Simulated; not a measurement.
# RuBr4, PBEsol: a self-consistent calculation at fixed positions

Program: an electronic-structure code (development build), plane waves with its own PAW datasets. The system is an isolated atom, molecule or cluster in a periodic box.

## Input

Lengths are in Å, energies in eV and positions fractional. Keys for the starting density, mixing and convergence are left out.

```yaml
crystal:
  lattice:
    - [11.881925, 0.0, 0.0]
    - [0.0, 12.083856, 0.0]
    - [0.0, 0.0, 12.180871]
  atoms:
    - { symbol: Ru, position: [0.566603337, 0.471063009, 0.534809777], spin: 2 }
    - { symbol: Br, position: [0.658164491, 0.4501564, 0.333446102] }
    - { symbol: Br, position: [0.59310522, 0.663876836, 0.591907036] }
    - { symbol: Br, position: [0.649118581, 0.336123164, 0.666553898] }
    - { symbol: Br, position: [0.341835509, 0.424330404, 0.500566794] }
kpoints:
  mp_grid: { grid: [1, 1, 1], shift: [0.0, 0.0, 0.0] }
magnetization:
  spin_polarized: true
scf:
  occupations: { method: fermi_dirac, width: 0.0102 }
hamiltonian:
  pseudopotentials: { kind: paw }
  xc: pbesol
basis:
  ecutwfc: 420
```

## Result

- Free energy: -16760.1915 eV per cell, -3352.0383 eV per atom (its zero depends on the PAW datasets)
- Energy extrapolated to zero smearing: -16760.1912 eV per cell
- Valence electrons: 44
- k-points at the start of the run: 1
- Spin: collinear
- Total spin moment of the cell: about 4.0 μB

Electrons near each atom are the smooth valence density's integral over a sphere (radii in Å: Ru 1.40, Br 1.40). The spheres may overlap, only waves up to 11 Å⁻¹ are summed, and the values aren't ionic charges. The spin moments are the program's own, from other spheres that don't overlap.

| Atom | Electrons | Spin moment, μB |
|---|---|---|
| Ru 1 | 14.50 | 2.34 |
| Br 2 | 5.89 | 0.25 |
| Br 3 | 5.96 | 0.15 |
| Br 4 | 5.95 | 0.18 |
| Br 5 | 5.88 | 0.27 |

Long-wave Fourier components of the smooth valence density, as its integral over the cell times exp(-iG·r), in electrons:

| h k l | d, Å | Re | Im |
|---|---|---|---|
| 0 0 1 | 12.181 | -33.8 | 6.87 |
| 0 1 0 | 12.084 | -34.2 | -7.88 |
| 1 0 0 | 11.882 | -30.6 | 15.1 |
| 0 1 1 | 8.579 | 27.7 | 2.13 |
| 0 1 -1 | 8.579 | 26.4 | 7.23 |
| 1 0 1 | 8.505 | 21.5 | -14.6 |
| 1 0 -1 | 8.505 | 27.4 | -2.63 |
| 1 1 0 | 8.472 | 25.7 | -6.77 |
| 1 -1 0 | 8.472 | 22.5 | -14.4 |
| 1 1 1 | 6.955 | -18.9 | 7.80 |
| 1 1 -1 | 6.955 | -19.3 | -0.08 |
| 1 -1 1 | 6.955 | -20.5 | 10.6 |
| 1 -1 -1 | 6.955 | -20.8 | 6.23 |
| 0 0 2 | 6.090 | 14.7 | -10.9 |

This state isn't known to be the ground state.
